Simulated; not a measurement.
# Sb4As2Li4, r2SCAN: a self-consistent calculation at fixed positions

Program: an electronic-structure code (development build), plane waves with its own PAW datasets. The cell is a known structure type with other elements put in, then strained and with its atoms displaced. It was generated, and needn't be a real material.

## Input

Lengths are in Å, energies in eV and positions fractional. Keys for the starting density, mixing and convergence are left out.

```yaml
crystal:
  lattice:
    - [-0.000333, 3.737303, -0.005355]
    - [5.112738, -1.869103, -0.12044]
    - [0.213733, 1.883934, -10.486791]
  atoms:
    - { symbol: Sb, position: [0.921373, 0.710006, 0.825546] }
    - { symbol: Sb, position: [0.035647, 0.261814, 0.15877] }
    - { symbol: Sb, position: [0.809816, 0.259929, 0.616492] }
    - { symbol: Sb, position: [0.184916, 0.80222, 0.380379] }
    - { symbol: As, position: [0.458252, 0.801351, 0.979158] }
    - { symbol: As, position: [0.618449, 0.238624, 0.020611] }
    - { symbol: Li, position: [0.234371, 0.191098, 0.751972] }
    - { symbol: Li, position: [0.82905, 0.8204, 0.231548] }
    - { symbol: Li, position: [0.645546, 0.7945, 0.586154] }
    - { symbol: Li, position: [0.382098, 0.208446, 0.405223] }
kpoints:
  mp_grid: { grid: [5, 4, 2], shift: [0.5, 0.0, 0.5] }
magnetization:
  spin_polarized: false
scf:
  occupations: { method: gaussian, width: 0.0395 }
  lower_state_search: "off"
hamiltonian:
  pseudopotentials: { kind: paw }
  xc: r2scan
basis:
  ecutwfc: 500
```

## Result

- Free energy: -36542.6238 eV per cell, -3654.2624 eV per atom (its zero depends on the PAW datasets)
- Energy extrapolated to zero smearing: -36542.6213 eV per cell
- Valence electrons: 102
- k-points at the start of the run: 20
- Spin: not polarised

Electrons near each atom are the smooth valence density's integral over a sphere (radii in Å: Sb 1.40, As 1.40, Li 1.40). The spheres may overlap, only waves up to 11 Å⁻¹ are summed, and the values aren't ionic charges.

| Atom | Electrons |
|---|---|
| Sb 1 | 13.27 |
| Sb 2 | 13.43 |
| Sb 3 | 13.21 |
| Sb 4 | 13.27 |
| As 5 | 14.38 |
| As 6 | 14.54 |
| Li 7 | 3.18 |
| Li 8 | 3.24 |
| Li 9 | 2.80 |
| Li 10 | 3.09 |

Long-wave Fourier components of the smooth valence density, as its integral over the cell times exp(-iG·r), in electrons:

| h k l | d, Å | Re | Im |
|---|---|---|---|
| 0 0 1 | 10.476 | 17.3 | 0.39 |
| 0 0 2 | 5.238 | 12.1 | -1.53 |
| 0 1 0 | 5.109 | 7.56 | -1.63 |
| 0 1 1 | 4.675 | -5.84 | -5.66 |
| 0 1 -1 | 4.514 | 5.31 | 3.69 |
| 0 1 2 | 3.741 | -34.6 | 0.89 |
| 0 1 -2 | 3.579 | 43.4 | -5.25 |
| 0 0 3 | 3.492 | 12.6 | -2.61 |
| 1 0 1 | 3.471 | -27.6 | 3.67 |
| 1 -1 0 | 3.469 | -21.1 | -2.63 |
| 1 -1 1 | 3.455 | 5.52 | 5.10 |
| 1 0 0 | 3.451 | 5.88 | 7.16 |
| 1 0 2 | 3.159 | -10.2 | 0.93 |
| 1 -1 -1 | 3.152 | -7.71 | 5.05 |

This state isn't known to be the ground state.
